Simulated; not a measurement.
# TeSCH3, a composed functional: a self-consistent calculation at fixed positions

Program: an electronic-structure code (development build), plane waves with its own PAW datasets. The system is an isolated atom, molecule or cluster in a periodic box.

## Input

Lengths are in Å, energies in eV and positions fractional. Keys for the starting density, mixing and convergence are left out.

```yaml
crystal:
  lattice:
    - [13.653244, 0.0, 0.0]
    - [0.0, 13.653244, 0.0]
    - [0.0, 0.0, 13.653244]
  atoms:
    - { symbol: Te, position: [0.5, 0.5, 0.5] }
    - { symbol: S, position: [0.5, 0.5, 0.661634823] }
    - { symbol: C, position: [0.5, 0.5, 0.338499885] }
    - { symbol: H, position: [0.5, 0.575362249, 0.312154499] }
    - { symbol: H, position: [0.565265623, 0.462318875, 0.312154499] }
    - { symbol: H, position: [0.434734377, 0.462318875, 0.312154499] }
kpoints:
  mp_grid: { grid: [1, 1, 1], shift: [0, 0, 0] }
magnetization:
  spin_polarized: false
scf:
  occupations: { method: fermi_dirac }
hamiltonian:
  pseudopotentials: { kind: paw }
  xc: { preset: r2scan0, exx: 0.113 }
total_charge: -1
basis:
  ecutwfc: 500
```

## Result

- Free energy: -8198.7631 eV per cell, -1366.4605 eV per atom (its zero depends on the PAW datasets)
- Valence electrons: 30
- Spin: not polarised

Electrons near each atom are the smooth valence density's integral over a sphere (radii in Å: Te 1.40, S 1.32, C 1.06, H 0.66). The spheres may overlap, only waves up to 11 Å⁻¹ are summed, and the values aren't ionic charges.

| Atom | Electrons |
|---|---|
| Te 1 | 14.28 |
| S 2 | 5.32 |
| C 3 | 4.40 |
| H 4 | 0.88 |
| H 5 | 0.88 |
| H 6 | 0.88 |

Long-wave Fourier components of the smooth valence density, as its integral over the cell times exp(-iG·r), in electrons:

| h k l | d, Å | Re | Im |
|---|---|---|---|
| 0 0 1 | 13.653 | -22.2 | -0.82 |
| 0 1 0 | 13.653 | -28.8 | -0.01 |
| 1 0 0 | 13.653 | -28.8 | 0.00 |
| 0 1 1 | 9.654 | 21.4 | 0.79 |
| 0 1 -1 | 9.654 | 21.4 | -0.78 |
| 1 0 1 | 9.654 | 21.4 | 0.79 |
| 1 0 -1 | 9.654 | 21.4 | -0.79 |
| 1 1 0 | 9.654 | 27.6 | -0.02 |
| 1 -1 0 | 9.654 | 27.6 | 0.02 |
| 1 1 1 | 7.883 | -20.6 | -0.74 |
| 1 1 -1 | 7.883 | -20.6 | 0.76 |
| 1 -1 1 | 7.883 | -20.6 | -0.76 |
| 1 -1 -1 | 7.883 | -20.6 | 0.74 |
| 0 0 2 | 6.827 | 8.29 | 0.41 |

This state isn't known to be the ground state.
